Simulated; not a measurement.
# Te4Bi4Cl4, PBEsol: a self-consistent calculation at fixed positions

Program: an electronic-structure code (development build), plane waves with its own PAW datasets. The cell is a known structure type with other elements put in, then strained and with its atoms displaced. It was generated, and needn't be a real material.

## Input

Lengths are in Å, energies in eV and positions fractional. Keys for the starting density, mixing and convergence are left out.

```yaml
crystal:
  lattice:
    - [8.114273, -0.023154, 0.035223]
    - [-0.011936, 4.280136, -0.040697]
    - [0.045409, -0.101777, 10.433517]
  atoms:
    - { symbol: Te, position: [0.854897, 0.294656, 0.952478] }
    - { symbol: Te, position: [0.697453, 0.746382, 0.489556] }
    - { symbol: Te, position: [0.318126, 0.20014, 0.561578] }
    - { symbol: Te, position: [0.180623, 0.731317, 0.053755] }
    - { symbol: Bi, position: [0.147764, 0.210895, 0.87077] }
    - { symbol: Bi, position: [0.360238, 0.73426, 0.361481] }
    - { symbol: Bi, position: [0.660864, 0.200157, 0.640338] }
    - { symbol: Bi, position: [0.811385, 0.801852, 0.118464] }
    - { symbol: Cl, position: [0.501601, 0.30588, 0.181935] }
    - { symbol: Cl, position: [0.969382, 0.79225, 0.659203] }
    - { symbol: Cl, position: [0.031841, 0.245494, 0.31199] }
    - { symbol: Cl, position: [0.469133, 0.726442, 0.806332] }
kpoints:
  mp_grid: { grid: [3, 4, 2], shift: [0.0, 0.0, 0.0] }
magnetization:
  spin_polarized: false
scf:
  occupations: { method: fermi_dirac, width: 0.0126 }
  lower_state_search: "off"
hamiltonian:
  pseudopotentials: { kind: paw }
  xc: pbesol
basis:
  ecutwfc: 420
```

## Result

- Free energy: -80819.6691 eV per cell, -6734.9724 eV per atom (its zero depends on the PAW datasets)
- Energy extrapolated to zero smearing: -80819.6691 eV per cell
- Valence electrons: 152
- k-points at the start of the run: 14
- Spin: not polarised

Electrons near each atom are the smooth valence density's integral over a sphere (radii in Å: Te 1.40, Bi 1.40, Cl 1.28). The spheres may overlap, only waves up to 11 Å⁻¹ are summed, and the values aren't ionic charges.

| Atom | Electrons |
|---|---|
| Te 1 | 14.34 |
| Te 2 | 14.28 |
| Te 3 | 14.08 |
| Te 4 | 14.08 |
| Bi 5 | 12.88 |
| Bi 6 | 12.66 |
| Bi 7 | 12.90 |
| Bi 8 | 12.71 |
| Cl 9 | 6.13 |
| Cl 10 | 6.14 |
| Cl 11 | 6.09 |
| Cl 12 | 6.13 |

Long-wave Fourier components of the smooth valence density, as the integral over the cell of the density times exp(-iG·r), in electrons:

| h k l | d, Å | Re | Im |
|---|---|---|---|
| 0 0 1 | 10.432 | 0.50 | 4.58 |
| 1 0 0 | 8.114 | 1.58 | 0.29 |
| 1 0 1 | 6.432 | 28.5 | -1.00 |
| 1 0 -1 | 6.378 | 34.7 | -3.49 |
| 0 0 2 | 5.216 | 25.1 | -9.80 |
| 1 0 2 | 4.405 | 22.4 | 9.51 |
| 1 0 -2 | 4.370 | -9.65 | -0.02 |
| 0 1 0 | 4.279 | 5.77 | 1.17 |
| 2 0 0 | 4.057 | -25.0 | 3.80 |
| 0 1 -1 | 3.986 | -29.7 | -7.50 |
| 0 1 1 | 3.933 | 17.1 | 3.16 |
| 1 -1 0 | 3.794 | 4.68 | 4.78 |
| 2 0 1 | 3.792 | 13.3 | -0.81 |
| 1 1 0 | 3.777 | -1.95 | -4.94 |

This state isn't known to be the ground state.
